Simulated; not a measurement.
# Mg6Ce2, r2SCAN +U: a self-consistent calculation at fixed positions

Program: an electronic-structure code (development build), plane waves with its own PAW datasets. The cell matches entry 1524389 of the Crystallography Open Database, at 0.983 times its volume per atom.

## Input

Lengths are in Å, energies in eV and positions fractional. Keys for the starting density, mixing and convergence are left out.

```yaml
crystal:
  lattice:
    - [0.0, 3.70028832, 3.70028832]
    - [7.40057665, 0.0, 7.40057665]
    - [3.70028832, 3.70028832, 0.0]
  atoms:
    - { symbol: Mg, position: [0.25, 0.125, 0.25] }
    - { symbol: Mg, position: [0.25, 0.625, 0.25] }
    - { symbol: Mg, position: [0.75, 0.375, 0.75] }
    - { symbol: Mg, position: [0.75, 0.875, 0.75] }
    - { symbol: Mg, position: [0.5, 0.25, 0.5] }
    - { symbol: Mg, position: [0.5, 0.75, 0.5] }
    - { symbol: Ce, position: [0.0, 0.0, 0.0], spin: 1.0 }
    - { symbol: Ce, position: [0.0, 0.5, 0.0], spin: -1.0 }
kpoints:
  mp_grid: { grid: [4, 2, 4], shift: [0.0, 0.5, 0.0] }
magnetization:
  spin_polarized: true
scf:
  occupations: { method: fermi_dirac }
hamiltonian:
  pseudopotentials: { kind: paw }
  xc: r2scan
  hubbard:
    projectors: all-electron-ortho-atomic
    sites: [{ species: Ce, l: f, u: 3.7, j: 0.5 }]
basis:
  ecutwfc: 500
```

## Result

- Free energy: -24738.3107 eV per cell, -3092.2888 eV per atom (its zero depends on the PAW datasets)
- Energy extrapolated to zero smearing: -24738.2364 eV per cell
- Valence electrons: 84
- k-points at the start of the run: 16 (the crystal's symmetry wasn't imposed)
- Spin: collinear
- Total spin moment of the cell: about 0.0 μB

Electrons near each atom are the smooth valence density's integral over a sphere (radii in Å: Mg 1.40, Ce 1.40). The spheres may overlap, only waves up to 11 Å⁻¹ are summed, and the values aren't ionic charges. The spin moments are the program's own, from other spheres that don't overlap.

| Atom | Electrons | Spin moment, μB |
|---|---|---|
| Mg 1 | 8.93 | 0.01 |
| Mg 2 | 8.93 | -0.01 |
| Mg 3 | 8.93 | -0.01 |
| Mg 4 | 8.93 | 0.01 |
| Mg 5 | 8.82 | 0.00 |
| Mg 6 | 8.82 | 0.00 |
| Ce 7 | 9.36 | 1.09 |
| Ce 8 | 9.36 | -1.09 |

Long-wave Fourier components of the smooth valence density, as its integral over the cell times exp(-iG·r), in electrons:

| h k l | d, Å | Re | Im |
|---|---|---|---|
| 0 2 0 | 4.273 | -2.06 | 0.00 |
| 1 2 1 | 4.273 | -2.06 | 0.00 |
| 0 0 1 | 4.273 | -2.06 | 0.00 |
| 1 0 0 | 4.273 | -2.06 | 0.00 |
| 0 2 1 | 3.700 | -3.28 | 0.00 |
| 1 2 0 | 3.700 | -3.28 | 0.00 |
| 1 0 1 | 3.700 | -3.28 | 0.00 |
| 1 4 1 | 2.616 | 46.6 | 0.00 |
| 0 2 -1 | 2.616 | 46.6 | 0.00 |
| 1 -2 0 | 2.616 | 46.6 | 0.00 |
| 1 0 -1 | 2.616 | 46.6 | 0.00 |
| 1 2 2 | 2.616 | 46.6 | 0.00 |
| 2 2 1 | 2.616 | 46.6 | 0.00 |
| 0 4 1 | 2.231 | -7.48 | 0.00 |

This state isn't known to be the ground state. An open f shell has many self-consistent states, and a run often ends in a higher one.
